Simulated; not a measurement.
# Pt3Se4Rb2, r2SCAN: a self-consistent calculation at fixed positions

Program: an electronic-structure code (development build), plane waves with its own PAW datasets. The cell is a known structure type with other elements put in, then strained and with its atoms displaced. It was generated, and needn't be a real material.

## Input

Lengths are in Å, energies in eV and positions fractional. Keys for the starting density, mixing and convergence are left out.

```yaml
crystal:
  lattice:
    - [-5.41647, -0.045294, 3.256121]
    - [5.357767, 0.004237, 3.156353]
    - [0.001662, 6.880086, 3.162547]
  atoms:
    - { symbol: Pt, position: [0.036326, 0.013056, 0.986485] }
    - { symbol: Se, position: [0.727561, 0.049202, 0.24838] }
    - { symbol: Se, position: [0.293716, 0.973063, 0.762354] }
    - { symbol: Se, position: [0.944932, 0.260973, 0.780485] }
    - { symbol: Se, position: [0.059966, 0.736254, 0.221503] }
    - { symbol: Pt, position: [0.015268, 0.516204, 0.024579] }
    - { symbol: Pt, position: [0.492562, 0.001836, 0.983138] }
    - { symbol: Rb, position: [0.632083, 0.642602, 0.695597] }
    - { symbol: Rb, position: [0.335261, 0.343057, 0.305159] }
kpoints:
  mp_grid: { grid: [4, 4, 3], shift: [0.0, 0.0, 0.5] }
magnetization:
  spin_polarized: false
scf:
  occupations: { method: fermi_dirac, width: 0.0362 }
  lower_state_search: "off"
hamiltonian:
  pseudopotentials: { kind: paw }
  xc: r2scan
basis:
  ecutwfc: 500
```

## Result

- Free energy: -66084.0213 eV per cell, -7342.6690 eV per atom (its zero depends on the PAW datasets)
- Energy extrapolated to zero smearing: -66084.0213 eV per cell
- Valence electrons: 136
- k-points at the start of the run: 26
- Spin: not polarised

Electrons near each atom are the smooth valence density's integral over a sphere (radii in Å: Pt 1.40, Se 1.40, Rb 1.40). The spheres may overlap, only waves up to 11 Å⁻¹ are summed, and the values aren't ionic charges.

| Atom | Electrons |
|---|---|
| Pt 1 | 17.50 |
| Se 2 | 15.09 |
| Se 3 | 15.57 |
| Se 4 | 15.34 |
| Se 5 | 15.72 |
| Pt 6 | 17.25 |
| Pt 7 | 17.24 |
| Rb 8 | 7.46 |
| Rb 9 | 7.46 |

Long-wave Fourier components of the smooth valence density, as the integral over the cell of the density times exp(-iG·r), in electrons:

| h k l | d, Å | Re | Im |
|---|---|---|---|
| 0 0 1 | 6.900 | 50.1 | 0.51 |
| 1 -1 0 | 5.386 | -26.0 | -2.09 |
| 1 0 0 | 5.181 | 27.0 | -6.33 |
| 1 0 1 | 5.125 | 29.0 | -11.4 |
| 0 1 0 | 5.092 | 31.8 | -2.17 |
| 0 1 1 | 5.071 | 29.3 | 5.51 |
| 1 -1 -1 | 4.264 | -20.5 | -6.26 |
| 1 -1 1 | 4.228 | -19.6 | -1.24 |
| 1 0 -1 | 3.570 | 10.1 | -0.72 |
| 0 1 -1 | 3.530 | 4.46 | -4.27 |
| 1 0 2 | 3.516 | 4.28 | -8.14 |
| 0 1 2 | 3.509 | 9.57 | 12.2 |
| 0 0 2 | 3.450 | -17.5 | 2.85 |
| 1 1 1 | 3.206 | 42.7 | -3.04 |

This state isn't known to be the ground state.
